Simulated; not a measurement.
# NZr, a composed functional: a self-consistent calculation at fixed positions

Program: an electronic-structure code (development build), plane waves with its own PAW datasets. The cell matches entry 1011361 of the Crystallography Open Database, at 1.010 times its volume per atom.

## Input

Lengths are in Å, energies in eV and positions fractional. Keys for the starting density, mixing and convergence are left out.

```yaml
crystal:
  lattice:
    - [0.0, 2.322719, 2.322719]
    - [2.322719, 0.0, 2.322719]
    - [2.322719, 2.322719, 0.0]
  atoms:
    - { symbol: "N", position: [0.0, 0.0, 0.0] }
    - { symbol: Zr, position: [0.5, 0.5, 0.5] }
kpoints:
  mp_grid: { grid: [4, 4, 4], shift: [0, 0, 0] }
magnetization:
  spin_polarized: false
scf:
  occupations: { method: gaussian, width: 0.2224 }
hamiltonian:
  pseudopotentials: { kind: paw }
  xc:
    exchange: pbe
    correlation: pbe
    exx: { coeff: 0.254, omega: 0.303 }
basis:
  ecutwfc: 420
```

## Result

The hybrid ran on the mesh above. Its free energy and density were then corrected to a 7×7×7 mesh, by adding the change that a PBE run showed between the two meshes.

- Free energy: -4573.5496 eV per cell, -2286.7748 eV per atom (its zero depends on the PAW datasets)
- Valence electrons: 17
- k-points at the start of the run: 8
- Spin: not polarised

Electrons near each atom are the smooth valence density's integral over a sphere (radii in Å: N 1.02, Zr 1.40). The spheres may overlap, only waves up to 11 Å⁻¹ are summed, and the values aren't ionic charges.

| Atom | Electrons |
|---|---|
| N 1 | 4.96 |
| Zr 2 | 10.20 |

Long-wave Fourier components of the smooth valence density, as its integral over the cell times exp(-iG·r), in electrons:

| h k l | d, Å | Re | Im |
|---|---|---|---|
| 0 0 1 | 2.682 | -1.99 | 0.00 |
| 0 1 0 | 2.682 | -1.99 | 0.00 |
| 1 0 0 | 2.682 | -1.99 | 0.00 |
| 1 1 1 | 2.682 | -1.99 | 0.00 |
| 0 1 1 | 2.323 | 6.77 | 0.00 |
| 1 0 1 | 2.323 | 6.77 | 0.00 |
| 1 1 0 | 2.323 | 6.77 | 0.00 |
| 1 2 1 | 1.642 | 3.23 | 0.00 |
| 2 1 1 | 1.642 | 3.23 | 0.00 |
| 0 1 -1 | 1.642 | 3.23 | 0.00 |
| 1 0 -1 | 1.642 | 3.23 | 0.00 |
| 1 1 2 | 1.642 | 3.23 | 0.00 |
| 1 -1 0 | 1.642 | 3.23 | 0.00 |
| 0 1 2 | 1.401 | -0.29 | 0.00 |

This state isn't known to be the ground state.
